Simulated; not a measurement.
# S8Mn2Yb4, a composed functional: a self-consistent calculation at fixed positions

Program: an electronic-structure code (development build), plane waves with its own PAW datasets. The cell is a slab in vacuum. It was generated, and needn't be a real material.

## Input

Lengths are in Å, energies in eV and positions fractional. Keys for the starting density, mixing and convergence are left out.

```yaml
crystal:
  lattice:
    - [7.770119, 0.0, 0.0]
    - [3.832932, 6.661694, 0.0]
    - [0.0, 0.0, 21.93577576]
  atoms:
    - { symbol: S, position: [0.940925, 0.387581, 0.53443876] }
    - { symbol: S, position: [0.086298, 0.073908, 0.38749484] }
    - { symbol: S, position: [0.398064, 0.921393, 0.53283971] }
    - { symbol: S, position: [0.920499, 0.922883, 0.52854203] }
    - { symbol: S, position: [0.411835, 0.410104, 0.534401] }
    - { symbol: S, position: [0.587415, 0.077748, 0.39901274] }
    - { symbol: S, position: [0.580748, 0.58283, 0.39501115] }
    - { symbol: S, position: [0.089752, 0.56994, 0.39130698] }
    - { symbol: Mn, position: [0.904962, 0.926472, 0.43240854] }
    - { symbol: Mn, position: [0.568611, 0.594507, 0.50330706] }
    - { symbol: Yb, position: [0.578667, 0.099788, 0.61168179] }
    - { symbol: Yb, position: [0.085395, 0.071285, 0.61250516] }
    - { symbol: Yb, position: [0.097314, 0.573542, 0.60568437] }
    - { symbol: Yb, position: [0.256005, 0.228468, 0.47064387] }
kpoints:
  mp_grid: { grid: [3, 3, 1], shift: [0.0, 0.0, 0.0] }
magnetization:
  spin_polarized: false
scf:
  occupations: { method: gaussian, width: 0.032 }
  lower_state_search: "off"
hamiltonian:
  pseudopotentials: { kind: paw }
  xc: { exchange: { b88: 0.39, rpw86: 0.61 }, correlation: pbe }
efield:
  axis: 3
  dipole_correction: true
  amplitude: 0.073
basis:
  ecutwfc: 420
```

## Result

- Free energy: -70536.1832 eV per cell, -5038.2988 eV per atom (its zero depends on the PAW datasets)
- Energy extrapolated to zero smearing: -70536.1763 eV per cell
- Valence electrons: 174
- k-points at the start of the run: 5
- Spin: not polarised

Electrons near each atom are the smooth valence density's integral over a sphere (radii in Å: S 1.32, Mn 1.40, Yb 1.40). The spheres may overlap, only waves up to 11 Å⁻¹ are summed, and the values aren't ionic charges.

| Atom | Electrons |
|---|---|
| S 1 | 5.36 |
| S 2 | 5.04 |
| S 3 | 5.46 |
| S 4 | 5.44 |
| S 5 | 5.43 |
| S 6 | 5.14 |
| S 7 | 4.89 |
| S 8 | 4.99 |
| Mn 9 | 14.47 |
| Mn 10 | 14.24 |
| Yb 11 | 22.00 |
| Yb 12 | 22.04 |
| Yb 13 | 22.04 |
| Yb 14 | 22.16 |

Long-wave Fourier components of the smooth valence density, as its integral over the cell times exp(-iG·r), in electrons:

| h k l | d, Å | Re | Im |
|---|---|---|---|
| 0 0 1 | 21.936 | -148 | 25.1 |
| 0 0 2 | 10.968 | 84.5 | -36.2 |
| 0 0 3 | 7.312 | -13.4 | 27.3 |
| 1 0 0 | 6.735 | 16.2 | -23.3 |
| 1 1 0 | 6.689 | -15.1 | 18.5 |
| 0 1 0 | 6.662 | 22.4 | -21.5 |
| 1 0 1 | 6.438 | -3.79 | 26.0 |
| 1 0 -1 | 6.438 | -18.4 | 14.6 |
| 1 1 1 | 6.398 | 5.97 | -16.5 |
| 1 1 -1 | 6.398 | 21.5 | -9.69 |
| 0 1 1 | 6.374 | -9.23 | 24.4 |
| 0 1 -1 | 6.374 | -23.6 | 12.1 |
| 1 0 2 | 5.739 | -12.4 | -20.8 |
| 1 0 -2 | 5.739 | 9.07 | -4.98 |

This state isn't known to be the ground state.
